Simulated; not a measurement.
# Cu3SbS4, r2SCAN: a self-consistent calculation at fixed positions

Program: an electronic-structure code (development build), plane waves with its own PAW datasets. The cell is a known structure type with other elements put in, at an estimated volume. It was generated, and needn't be a real material.

## Input

Lengths are in Å, energies in eV and positions fractional. Keys for the starting density, mixing and convergence are left out.

```yaml
crystal:
  lattice:
    - [0.0, 5.522323, 0.0]
    - [5.522323, 0.0, 0.0]
    - [2.761161, 2.761161, -5.501934]
  atoms:
    - { symbol: Cu, position: [0.5, 0.5, 0.0] }
    - { symbol: Sb, position: [0.0, 0.0, 0.0] }
    - { symbol: S, position: [0.61081, 0.61081, 0.26258] }
    - { symbol: S, position: [0.38919, 0.87339, 0.73742] }
    - { symbol: S, position: [0.12661, 0.12661, 0.26258] }
    - { symbol: S, position: [0.87339, 0.38919, 0.73742] }
    - { symbol: Cu, position: [0.75, 0.25, 0.5] }
    - { symbol: Cu, position: [0.25, 0.75, 0.5] }
kpoints:
  mp_grid: { grid: [4, 4, 3], shift: [0.0, 0.0, 0.5] }
magnetization:
  spin_polarized: false
scf:
  occupations: { method: fermi_dirac }
  lower_state_search: "off"
hamiltonian:
  pseudopotentials: { kind: paw }
  xc: r2scan
basis:
  ecutwfc: 500
```

## Result

- Free energy: -30018.3996 eV per cell, -3752.2999 eV per atom (its zero depends on the PAW datasets)
- Energy extrapolated to zero smearing: -30018.3709 eV per cell
- Valence electrons: 96
- k-points at the start of the run: 17
- Spin: not polarised

Electrons near each atom are the smooth valence density's integral over a sphere (radii in Å: Cu 1.40, Sb 1.40, S 1.32). The spheres may overlap, only waves up to 11 Å⁻¹ are summed, and the values aren't ionic charges.

| Atom | Electrons |
|---|---|
| Cu 1 | 18.51 |
| Sb 2 | 13.04 |
| S 3 | 5.37 |
| S 4 | 5.37 |
| S 5 | 5.37 |
| S 6 | 5.37 |
| Cu 7 | 18.60 |
| Cu 8 | 18.60 |

Long-wave Fourier components of the smooth valence density, as its integral over the cell times exp(-iG·r), in electrons:

| h k l | d, Å | Re | Im |
|---|---|---|---|
| 0 0 1 | 5.502 | -6.55 | 0.00 |
| 0 1 0 | 4.936 | -5.85 | 0.00 |
| 0 1 1 | 4.936 | -5.85 | 0.00 |
| 1 0 0 | 4.936 | -5.85 | 0.00 |
| 1 0 1 | 4.936 | -5.85 | 0.00 |
| 1 1 1 | 3.905 | -5.63 | 0.00 |
| 1 -1 0 | 3.905 | -5.64 | 0.00 |
| 1 1 0 | 3.184 | 54.0 | -11.4 |
| 1 1 2 | 3.184 | 54.0 | 11.4 |
| 1 -1 1 | 3.184 | 54.0 | -11.4 |
| 1 -1 -1 | 3.184 | 54.0 | 11.4 |
| 0 1 2 | 3.055 | -5.49 | 0.00 |
| 0 1 -1 | 3.055 | -5.49 | 0.00 |
| 1 0 2 | 3.055 | -5.49 | 0.00 |

This state isn't known to be the ground state.
